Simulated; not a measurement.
# Mn3Rh3P3, a composed functional: a self-consistent calculation at fixed positions

Program: an electronic-structure code (development build), plane waves with its own PAW datasets. The cell is a known structure type with other elements put in, at an estimated volume. It was generated, and needn't be a real material.

## Input

Lengths are in Å, energies in eV and positions fractional. Keys for the starting density, mixing and convergence are left out.

```yaml
crystal:
  lattice:
    - [6.391868, 0.0, 0.0]
    - [-3.195934, 5.535523, 0.0]
    - [0.0, 0.0, 3.662357]
  atoms:
    - { symbol: Mn, position: [0.58, 0.0, 0.5] }
    - { symbol: Mn, position: [0.42, 0.42, 0.5] }
    - { symbol: Mn, position: [0.0, 0.58, 0.5] }
    - { symbol: Rh, position: [0.255, 0.0, 0.0] }
    - { symbol: Rh, position: [0.745, 0.745, 0.0] }
    - { symbol: Rh, position: [0.0, 0.255, 0.0] }
    - { symbol: P, position: [0.0, 0.0, 0.5] }
    - { symbol: P, position: [0.3333, 0.6667, 0.0] }
    - { symbol: P, position: [0.6667, 0.3333, 0.0] }
kpoints:
  mp_grid: { grid: [3, 3, 5], shift: [0.0, 0.0, 0.0] }
magnetization:
  spin_polarized: false
scf:
  occupations: { method: gaussian, width: 0.2445 }
  lower_state_search: "off"
hamiltonian:
  pseudopotentials: { kind: paw }
  xc:
    exchange: { pbe: { weight: 1.0, kappa: 0.774, mu: 0.1866 } }
    correlation: pbe
basis:
  ecutwfc: 420
```

## Result

- Free energy: -33046.0633 eV per cell, -3671.7848 eV per atom (its zero depends on the PAW datasets)
- Energy extrapolated to zero smearing: -33045.7818 eV per cell
- Valence electrons: 111
- k-points at the start of the run: 12
- Spin: not polarised

Electrons near each atom are the smooth valence density's integral over a sphere (radii in Å: Mn 1.40, Rh 1.40, P 1.39). The spheres may overlap, only waves up to 11 Å⁻¹ are summed, and the values aren't ionic charges.

| Atom | Electrons |
|---|---|
| Mn 1 | 14.28 |
| Mn 2 | 14.28 |
| Mn 3 | 14.28 |
| Rh 4 | 16.46 |
| Rh 5 | 16.46 |
| Rh 6 | 16.46 |
| P 7 | 4.99 |
| P 8 | 4.81 |
| P 9 | 4.81 |

Long-wave Fourier components of the smooth valence density, as its integral over the cell times exp(-iG·r), in electrons:

| h k l | d, Å | Re | Im |
|---|---|---|---|
| 0 1 0 | 5.535 | 3.75 | 0.00 |
| 1 0 0 | 5.535 | 3.75 | 0.00 |
| 1 -1 0 | 5.535 | 3.75 | 0.00 |
| 0 0 1 | 3.662 | 4.74 | 0.00 |
| 1 1 0 | 3.196 | -19.2 | -3.73 |
| 1 -2 0 | 3.196 | -19.2 | -3.73 |
| 2 -1 0 | 3.196 | -19.2 | 3.73 |
| 0 1 1 | 3.054 | 14.5 | 0.00 |
| 0 1 -1 | 3.054 | 14.5 | 0.00 |
| 1 0 1 | 3.054 | 14.5 | 0.00 |
| 1 0 -1 | 3.054 | 14.5 | 0.00 |
| 1 -1 1 | 3.054 | 14.5 | 0.00 |
| 1 -1 -1 | 3.054 | 14.5 | 0.00 |
| 0 2 0 | 2.768 | 10.5 | 0.00 |

This state isn't known to be the ground state.
